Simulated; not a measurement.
# TbAs, PBE: a self-consistent calculation at fixed positions

Program: an electronic-structure code (development build), plane waves with its own PAW datasets. The cell is a known structure type with other elements put in, at an estimated volume. It was generated, and needn't be a real material.

## Input

Lengths are in Å, energies in eV and positions fractional. Keys for the starting density, mixing and convergence are left out.

```yaml
crystal:
  lattice:
    - [0.0, 2.97341351, 2.97341351]
    - [2.97341351, 0.0, 2.97341351]
    - [2.97341351, 2.97341351, 0.0]
  atoms:
    - { symbol: Tb, position: [0.0, 0.0, 0.0], spin: 6.0 }
    - { symbol: As, position: [0.5, 0.5, 0.5] }
kpoints:
  mp_grid: { grid: [5, 5, 5], shift: [0.0, 0.0, 0.0] }
magnetization:
  spin_polarized: true
scf:
  occupations: { method: gaussian, width: 0.0381 }
hamiltonian:
  pseudopotentials: { kind: paw }
  xc: pbe
basis:
  ecutwfc: 420
```

## Result

- Free energy: -14802.8224 eV per cell, -7401.4112 eV per atom (its zero depends on the PAW datasets)
- Energy extrapolated to zero smearing: -14802.8222 eV per cell
- Valence electrons: 34
- k-points at the start of the run: 10
- Spin: collinear
- Total spin moment of the cell: about 6.0 μB

Electrons near each atom are the smooth valence density's integral over a sphere (radii in Å: Tb 1.40, As 1.40). The spheres may overlap, only waves up to 11 Å⁻¹ are summed, and the values aren't ionic charges. The spin moments are the program's own, from other spheres that don't overlap.

| Atom | Electrons | Spin moment, μB |
|---|---|---|
| Tb 1 | 16.67 | 5.89 |
| As 2 | 14.21 | 0.00 |

Long-wave Fourier components of the smooth valence density, as its integral over the cell times exp(-iG·r), in electrons:

| h k l | d, Å | Re | Im |
|---|---|---|---|
| 0 0 1 | 3.433 | 1.63 | 0.00 |
| 0 1 0 | 3.433 | 1.63 | 0.00 |
| 1 0 0 | 3.433 | 1.63 | 0.00 |
| 1 1 1 | 3.433 | 1.63 | 0.00 |
| 0 1 1 | 2.973 | 21.5 | 0.00 |
| 1 0 1 | 2.973 | 21.5 | 0.00 |
| 1 1 0 | 2.973 | 21.5 | 0.00 |
| 0 1 -1 | 2.103 | 15.6 | 0.00 |
| 1 0 -1 | 2.103 | 15.6 | 0.00 |
| 1 1 2 | 2.103 | 15.6 | 0.00 |
| 1 2 1 | 2.103 | 15.6 | 0.00 |
| 1 -1 0 | 2.103 | 15.6 | 0.00 |
| 2 1 1 | 2.103 | 15.6 | 0.00 |
| 0 1 2 | 1.793 | 0.24 | 0.00 |

This state isn't known to be the ground state. An open f shell has many self-consistent states, and a run often ends in a higher one.
